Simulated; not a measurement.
# C2NH5, a composed functional: a self-consistent calculation at fixed positions

Program: an electronic-structure code (development build), plane waves with its own PAW datasets. The system is an isolated atom, molecule or cluster in a periodic box.

## Input

Lengths are in Å, energies in eV and positions fractional. Keys for the starting density, mixing and convergence are left out.

```yaml
crystal:
  lattice:
    - [10.453984, 0.0, 0.0]
    - [0.0, 10.693343, 0.0]
    - [0.0, 0.0, 12.285195]
  atoms:
    - { symbol: C, position: [0.47581589, 0.466132539, 0.434124794] }
    - { symbol: "N", position: [0.533257667, 0.546326212, 0.493058879] }
    - { symbol: C, position: [0.509545701, 0.550805611, 0.611291547] }
    - { symbol: H, position: [0.490680203, 0.460908678, 0.348695397] }
    - { symbol: H, position: [0.409775947, 0.400603552, 0.473367464] }
    - { symbol: H, position: [0.590224053, 0.599396448, 0.651304603] }
    - { symbol: H, position: [0.506381544, 0.458171248, 0.642999597] }
    - { symbol: H, position: [0.420007082, 0.597938102, 0.628299393] }
kpoints:
  mp_grid: { grid: [1, 1, 1], shift: [0.0, 0.0, 0.0] }
magnetization:
  spin_polarized: false
scf:
  occupations: { method: cold, width: 0.1698 }
  lower_state_search: "off"
hamiltonian:
  pseudopotentials: { kind: paw }
  xc: { exchange: r2scan, correlation: pbe }
basis:
  ecutwfc: 500
```

## Result

- Free energy: -968.4308 eV per cell, -121.0539 eV per atom (its zero depends on the PAW datasets)
- Energy extrapolated to zero smearing: -968.4308 eV per cell
- Valence electrons: 18
- k-points at the start of the run: 1
- Spin: not polarised

Electrons near each atom are the smooth valence density's integral over a sphere (radii in Å: C 1.06, N 1.02, H 0.66). The spheres may overlap, only waves up to 11 Å⁻¹ are summed, and the values aren't ionic charges.

| Atom | Electrons |
|---|---|
| C 1 | 4.81 |
| N 2 | 5.41 |
| C 3 | 4.71 |
| H 4 | 0.92 |
| H 5 | 0.88 |
| H 6 | 0.87 |
| H 7 | 0.92 |
| H 8 | 0.89 |

Long-wave Fourier components of the smooth valence density, as its integral over the cell times exp(-iG·r), in electrons:

| h k l | d, Å | Re | Im |
|---|---|---|---|
| 0 0 1 | 12.285 | -14.8 | 1.96 |
| 0 1 0 | 10.693 | -16.2 | 1.97 |
| 1 0 0 | 10.454 | -16.7 | 0.29 |
| 0 1 1 | 8.066 | 11.5 | -3.11 |
| 0 1 -1 | 8.066 | 15.2 | 0.10 |
| 1 0 1 | 7.962 | 13.2 | -1.99 |
| 1 0 -1 | 7.962 | 14.3 | 1.53 |
| 1 1 0 | 7.475 | 14.3 | -2.11 |
| 1 -1 0 | 7.475 | 15.9 | 1.50 |
| 1 1 1 | 6.386 | -9.59 | 3.15 |
| 1 1 -1 | 6.386 | -13.9 | 0.18 |
| 1 -1 1 | 6.386 | -14.4 | 0.25 |
| 1 -1 -1 | 6.386 | -12.0 | -2.55 |
| 0 0 2 | 6.143 | 7.66 | -1.84 |

This state isn't known to be the ground state.
